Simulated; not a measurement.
# Br6Rh2, HSE06: a self-consistent calculation at fixed positions

Program: an electronic-structure code (development build), plane waves with its own PAW datasets. The cell is a known structure type with other elements put in, at an estimated volume. It was generated, and needn't be a real material.

## Input

Lengths are in Å, energies in eV and positions fractional. Keys for the starting density, mixing and convergence are left out.

```yaml
crystal:
  lattice:
    - [3.106626, 5.377858, 0.0]
    - [3.106626, -5.377858, 0.0]
    - [2.070809, 0.0, -5.946543]
  atoms:
    - { symbol: Br, position: [0.226, 0.226, 0.781] }
    - { symbol: Br, position: [0.774, 0.774, 0.219] }
    - { symbol: Br, position: [0.425, 0.075, 0.219] }
    - { symbol: Br, position: [0.925, 0.575, 0.781] }
    - { symbol: Br, position: [0.575, 0.925, 0.781] }
    - { symbol: Br, position: [0.075, 0.425, 0.219] }
    - { symbol: Rh, position: [0.167, 0.833, 0.0] }
    - { symbol: Rh, position: [0.833, 0.167, 0.0] }
kpoints:
  mp_grid: { grid: [2, 2, 2], shift: [0, 0, 0] }
magnetization:
  spin_polarized: false
scf:
  occupations: { method: fermi_dirac }
hamiltonian:
  pseudopotentials: { kind: paw }
  xc: hse06
basis:
  ecutwfc: 420
```

## Result

The hybrid ran on the mesh above. Its free energy and density were then corrected to a 4×4×3 mesh, by adding the change that a PBE run showed between the two meshes.

- Free energy: -29523.9966 eV per cell, -3690.4996 eV per atom (its zero depends on the PAW datasets)
- Valence electrons: 76
- k-points at the start of the run: 6
- Spin: not polarised

Electrons near each atom are the smooth valence density's integral over a sphere (radii in Å: Br 1.40, Rh 1.40). The spheres may overlap, only waves up to 11 Å⁻¹ are summed, and the values aren't ionic charges.

| Atom | Electrons |
|---|---|
| Br 1 | 6.22 |
| Br 2 | 6.22 |
| Br 3 | 6.24 |
| Br 4 | 6.24 |
| Br 5 | 6.24 |
| Br 6 | 6.24 |
| Rh 7 | 16.60 |
| Rh 8 | 16.60 |

Long-wave Fourier components of the smooth valence density, as its integral over the cell times exp(-iG·r), in electrons:

| h k l | d, Å | Re | Im |
|---|---|---|---|
| 0 0 1 | 5.947 | 36.2 | 0.00 |
| 1 -1 0 | 5.378 | -16.3 | 0.00 |
| 0 1 0 | 5.151 | 15.7 | 0.00 |
| 1 0 0 | 5.151 | 15.7 | 0.00 |
| 0 1 1 | 4.607 | 14.6 | 0.00 |
| 1 0 1 | 4.607 | 14.6 | 0.00 |
| 1 -1 1 | 3.989 | -13.1 | 0.00 |
| 1 -1 -1 | 3.989 | -13.1 | 0.00 |
| 0 1 -1 | 3.434 | 11.2 | 0.00 |
| 1 0 -1 | 3.434 | 11.2 | 0.00 |
| 1 1 1 | 3.061 | 20.1 | 0.00 |
| 1 -2 0 | 3.059 | -20.8 | 0.00 |
| 2 -1 0 | 3.059 | -20.8 | 0.00 |
| 0 1 2 | 2.973 | 9.86 | 0.00 |

This state isn't known to be the ground state.
